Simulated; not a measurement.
# Pd3LuH, r2SCAN: a self-consistent calculation at fixed positions

Program: an electronic-structure code (development build), plane waves with its own PAW datasets. The cell is a known structure type with other elements put in, then strained and with its atoms displaced. It was generated, and needn't be a real material.

## Input

Lengths are in Å, energies in eV and positions fractional. Keys for the starting density, mixing and convergence are left out.

```yaml
crystal:
  lattice:
    - [4.127703, 0.017789, 0.025857]
    - [0.017789, 4.009874, 0.03194]
    - [0.025857, 0.03194, 4.054518]
  atoms:
    - { symbol: Pd, position: [0.028886, 0.496027, 0.504395] }
    - { symbol: Pd, position: [0.500806, 0.991466, 0.488784] }
    - { symbol: Pd, position: [0.524923, 0.526255, 0.989472] }
    - { symbol: Lu, position: [0.01336, 0.009641, 0.998847] }
    - { symbol: H, position: [0.514282, 0.514967, 0.484199] }
kpoints:
  mp_grid: { grid: [4, 5, 5], shift: [0.0, 0.5, 0.5] }
magnetization:
  spin_polarized: false
scf:
  occupations: { method: fermi_dirac }
  lower_state_search: "off"
hamiltonian:
  pseudopotentials: { kind: paw }
  xc: r2scan
basis:
  ecutwfc: 500
```

## Result

- Free energy: -35720.5795 eV per cell, -7144.1159 eV per atom (its zero depends on the PAW datasets)
- Energy extrapolated to zero smearing: -35720.5667 eV per cell
- Valence electrons: 80
- k-points at the start of the run: 51
- Spin: not polarised

Electrons near each atom are the smooth valence density's integral over a sphere (radii in Å: Pd 1.40, Lu 1.40, H 0.66). The spheres may overlap, only waves up to 11 Å⁻¹ are summed, and the values aren't ionic charges.

| Atom | Electrons |
|---|---|
| Pd 1 | 17.48 |
| Pd 2 | 17.51 |
| Pd 3 | 17.49 |
| Lu 4 | 23.04 |
| H 5 | 0.62 |

Long-wave Fourier components of the smooth valence density, as its integral over the cell times exp(-iG·r), in electrons:

| h k l | d, Å | Re | Im |
|---|---|---|---|
| 1 0 0 | 4.127 | 4.96 | -1.89 |
| 0 0 1 | 4.054 | 5.09 | 0.40 |
| 0 1 0 | 4.009 | 5.22 | 1.58 |
| 1 0 1 | 2.910 | 6.25 | 2.88 |
| 1 1 0 | 2.888 | 5.41 | -4.91 |
| 1 0 -1 | 2.874 | 6.32 | 1.74 |
| 0 1 1 | 2.873 | 6.14 | -1.20 |
| 1 -1 0 | 2.864 | 6.27 | 2.68 |
| 0 1 -1 | 2.829 | 6.23 | 2.10 |
| 1 1 1 | 2.375 | 41.4 | -4.91 |
| 1 -1 -1 | 2.342 | 41.2 | -3.74 |
| 1 -1 1 | 2.336 | 41.0 | -1.62 |
| 1 1 -1 | 2.330 | 40.3 | -6.85 |
| 2 0 0 | 2.064 | 35.5 | -7.46 |

This state isn't known to be the ground state.
